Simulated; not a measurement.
# Ag2Hg2As2S5, r2SCAN: a self-consistent calculation at fixed positions

Program: an electronic-structure code (development build), plane waves with its own PAW datasets. The cell is a crystal's, with a point defect. It was generated, and needn't be a real material.

## Input

Lengths are in Å, energies in eV and positions fractional. Keys for the starting density, mixing and convergence are left out.

```yaml
crystal:
  lattice:
    - [-7.882199, -0.006142, -0.006572]
    - [-1.441489, -5.748259, 3.063686]
    - [-1.432524, 5.751281, 3.07357]
  atoms:
    - { symbol: Ag, position: [0.768638, 0.9878, 0.999519] }
    - { symbol: Ag, position: [0.26458, 0.036044, 0.986631] }
    - { symbol: Hg, position: [0.195924, 0.699527, 0.338766] }
    - { symbol: Hg, position: [0.710375, 0.355304, 0.705039] }
    - { symbol: As, position: [0.700101, 0.695765, 0.405414] }
    - { symbol: As, position: [0.218989, 0.348477, 0.661501] }
    - { symbol: S, position: [0.574822, 0.450769, 0.453884] }
    - { symbol: S, position: [0.081156, 0.406431, 0.419518] }
    - { symbol: S, position: [0.023526, 0.185634, 0.748608] }
    - { symbol: S, position: [0.556467, 0.034009, 0.794287] }
    - { symbol: S, position: [0.050344, 0.745785, 0.019314] }
kpoints:
  mp_grid: { grid: [3, 4, 4], shift: [0.0, 0.5, 0.5] }
magnetization:
  spin_polarized: false
scf:
  occupations: { method: cold, width: 0.0189 }
hamiltonian:
  pseudopotentials: { kind: paw }
  xc: r2scan
total_charge: 2
basis:
  ecutwfc: 500
```

## Result

- Free energy: -57135.8455 eV per cell, -5194.1678 eV per atom (its zero depends on the PAW datasets)
- Energy extrapolated to zero smearing: -57135.8455 eV per cell
- Valence electrons: 136
- k-points at the start of the run: 24
- Spin: not polarised

Electrons near each atom are the smooth valence density's integral over a sphere (radii in Å: Ag 1.40, Hg 1.40, As 1.40, S 1.32). The spheres may overlap, only waves up to 11 Å⁻¹ are summed, and the values aren't ionic charges.

| Atom | Electrons |
|---|---|
| Ag 1 | 17.87 |
| Ag 2 | 17.91 |
| Hg 3 | 18.35 |
| Hg 4 | 18.41 |
| As 5 | 13.83 |
| As 6 | 14.05 |
| S 7 | 5.29 |
| S 8 | 5.25 |
| S 9 | 5.23 |
| S 10 | 5.32 |
| S 11 | 5.19 |

Long-wave Fourier components of the smooth valence density, as its integral over the cell times exp(-iG·r), in electrons:

| h k l | d, Å | Re | Im |
|---|---|---|---|
| 1 0 0 | 7.141 | 5.64 | -0.80 |
| 0 1 -1 | 5.750 | 7.98 | -5.07 |
| 0 0 1 | 5.420 | -0.80 | 12.0 |
| 0 1 0 | 5.412 | 3.05 | -2.66 |
| 1 1 0 | 5.393 | 1.08 | 3.27 |
| 1 0 1 | 5.392 | -7.82 | -6.15 |
| 1 1 -1 | 4.483 | -10.5 | 9.07 |
| 1 -1 1 | 4.474 | -0.24 | -1.90 |
| 1 0 -1 | 3.703 | 13.0 | 4.21 |
| 1 -1 0 | 3.698 | -1.71 | -3.36 |
| 2 1 0 | 3.680 | -2.49 | 18.9 |
| 2 0 1 | 3.677 | -6.36 | 19.3 |
| 2 0 0 | 3.571 | -57.9 | -31.0 |
| 1 1 1 | 3.388 | 6.63 | 2.78 |

This state isn't known to be the ground state.
